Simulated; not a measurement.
# N2CeSr, PBE: a self-consistent calculation at fixed positions

Program: an electronic-structure code (development build), plane waves with its own PAW datasets. The cell is strained, with displaced atoms. It was generated, and needn't be a real material.

## Input

Lengths are in Å, energies in eV and positions fractional. Keys for the starting density, mixing and convergence are left out.

```yaml
crystal:
  lattice:
    - [1.750751, 3.015099, -0.016617]
    - [-1.784036, 3.034316, -0.020108]
    - [-1.767172, 0.982797, 5.747544]
  atoms:
    - { symbol: "N", position: [0.168627, 0.580723, 0.730681] }
    - { symbol: "N", position: [0.760093, 0.459399, 0.307534] }
    - { symbol: Ce, position: [0.473062, 0.007643, 0.460721] }
    - { symbol: Sr, position: [0.999469, 0.004306, 0.001461] }
kpoints:
  mp_grid: { grid: [6, 6, 3], shift: [0.5, 0.0, 0.5] }
magnetization:
  spin_polarized: false
scf:
  occupations: { method: fermi_dirac, width: 0.0917 }
  lower_state_search: "off"
hamiltonian:
  pseudopotentials: { kind: paw }
  xc: pbe
basis:
  ecutwfc: 420
```

## Result

- Free energy: -10891.3976 eV per cell, -2722.8494 eV per atom (its zero depends on the PAW datasets)
- Energy extrapolated to zero smearing: -10891.3971 eV per cell
- Valence electrons: 32
- k-points at the start of the run: 54
- Spin: not polarised

Electrons near each atom are the smooth valence density's integral over a sphere (radii in Å: N 1.02, Ce 1.40, Sr 1.40). The spheres may overlap, only waves up to 11 Å⁻¹ are summed, and the values aren't ionic charges.

| Atom | Electrons |
|---|---|
| N 1 | 4.75 |
| N 2 | 5.01 |
| Ce 3 | 9.75 |
| Sr 4 | 8.28 |

Long-wave Fourier components of the smooth valence density, as its integral over the cell times exp(-iG·r), in electrons:

| h k l | d, Å | Re | Im |
|---|---|---|---|
| 0 0 1 | 5.755 | -3.19 | -1.92 |
| 0 1 1 | 3.015 | -0.79 | -0.83 |
| 1 0 0 | 2.989 | 2.17 | -0.27 |
| 1 1 0 | 2.985 | 0.83 | -0.63 |
| 0 1 0 | 2.897 | 2.48 | 0.47 |
| 0 0 2 | 2.877 | 2.30 | 3.44 |
| 1 0 -1 | 2.869 | 2.28 | -2.57 |
| 1 1 1 | 2.844 | 1.62 | 1.51 |
| 1 1 -1 | 2.491 | 12.2 | 0.79 |
| 0 1 2 | 2.491 | 11.9 | -0.96 |
| 1 0 1 | 2.479 | 11.4 | 1.71 |
| 0 1 -1 | 2.302 | 3.77 | 0.63 |
| 1 0 -2 | 2.286 | 1.71 | 1.30 |
| 1 1 2 | 2.261 | 3.03 | -1.75 |

This state isn't known to be the ground state.
